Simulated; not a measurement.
# SrSnHGa, PBE: a self-consistent calculation at fixed positions

Program: an electronic-structure code (development build), plane waves with its own PAW datasets. The cell is strained, with displaced atoms. It was generated, and needn't be a real material.

## Input

Lengths are in Å, energies in eV and positions fractional. Keys for the starting density, mixing and convergence are left out.

```yaml
crystal:
  lattice:
    - [4.443959, 0.016173, 4.0e-05]
    - [-2.207973, 3.826728, 0.040411]
    - [4.6e-05, 0.054062, 5.286815]
  atoms:
    - { symbol: Sr, position: [0.974268, 0.991326, 0.982099] }
    - { symbol: Sn, position: [0.310228, 0.643214, 0.463453] }
    - { symbol: H, position: [0.669765, 0.313817, 0.925371] }
    - { symbol: Ga, position: [0.694315, 0.368369, 0.587964] }
kpoints:
  mp_grid: { grid: [5, 5, 4], shift: [0.0, 0.0, 0.0] }
magnetization:
  spin_polarized: false
scf:
  occupations: { method: fermi_dirac, width: 0.0283 }
  lower_state_search: "off"
hamiltonian:
  pseudopotentials: { kind: paw }
  xc: pbe
basis:
  ecutwfc: 420
```

## Result

- Free energy: -13368.7901 eV per cell, -3342.1975 eV per atom (its zero depends on the PAW datasets)
- Energy extrapolated to zero smearing: -13368.7890 eV per cell
- Valence electrons: 38
- k-points at the start of the run: 51
- Spin: not polarised

Electrons near each atom are the smooth valence density's integral over a sphere (radii in Å: Sr 1.40, Sn 1.40, H 0.66, Ga 1.40). The spheres may overlap, only waves up to 11 Å⁻¹ are summed, and the values aren't ionic charges.

| Atom | Electrons |
|---|---|
| Sr 1 | 8.02 |
| Sn 2 | 12.42 |
| H 3 | 0.66 |
| Ga 4 | 12.20 |

Long-wave Fourier components of the smooth valence density, as its integral over the cell times exp(-iG·r), in electrons:

| h k l | d, Å | Re | Im |
|---|---|---|---|
| 0 0 1 | 5.286 | -12.7 | 4.56 |
| 1 0 0 | 3.857 | -1.78 | 2.10 |
| 0 1 0 | 3.834 | -7.51 | -0.23 |
| 1 -1 0 | 3.833 | -4.32 | -0.53 |
| 0 1 1 | 3.135 | 20.4 | -2.66 |
| 1 0 1 | 3.131 | 3.39 | 1.04 |
| 1 -1 -1 | 3.119 | 5.83 | 0.80 |
| 1 0 -1 | 3.100 | 16.8 | 2.10 |
| 1 -1 1 | 3.088 | 18.1 | -1.02 |
| 0 1 -1 | 3.074 | 9.44 | 0.72 |
| 0 0 2 | 2.643 | 14.4 | -2.98 |
| 1 1 0 | 2.223 | 16.0 | -0.48 |
| 2 -1 0 | 2.222 | 16.6 | 0.58 |
| 1 -2 0 | 2.209 | 16.4 | 1.09 |

This state isn't known to be the ground state.
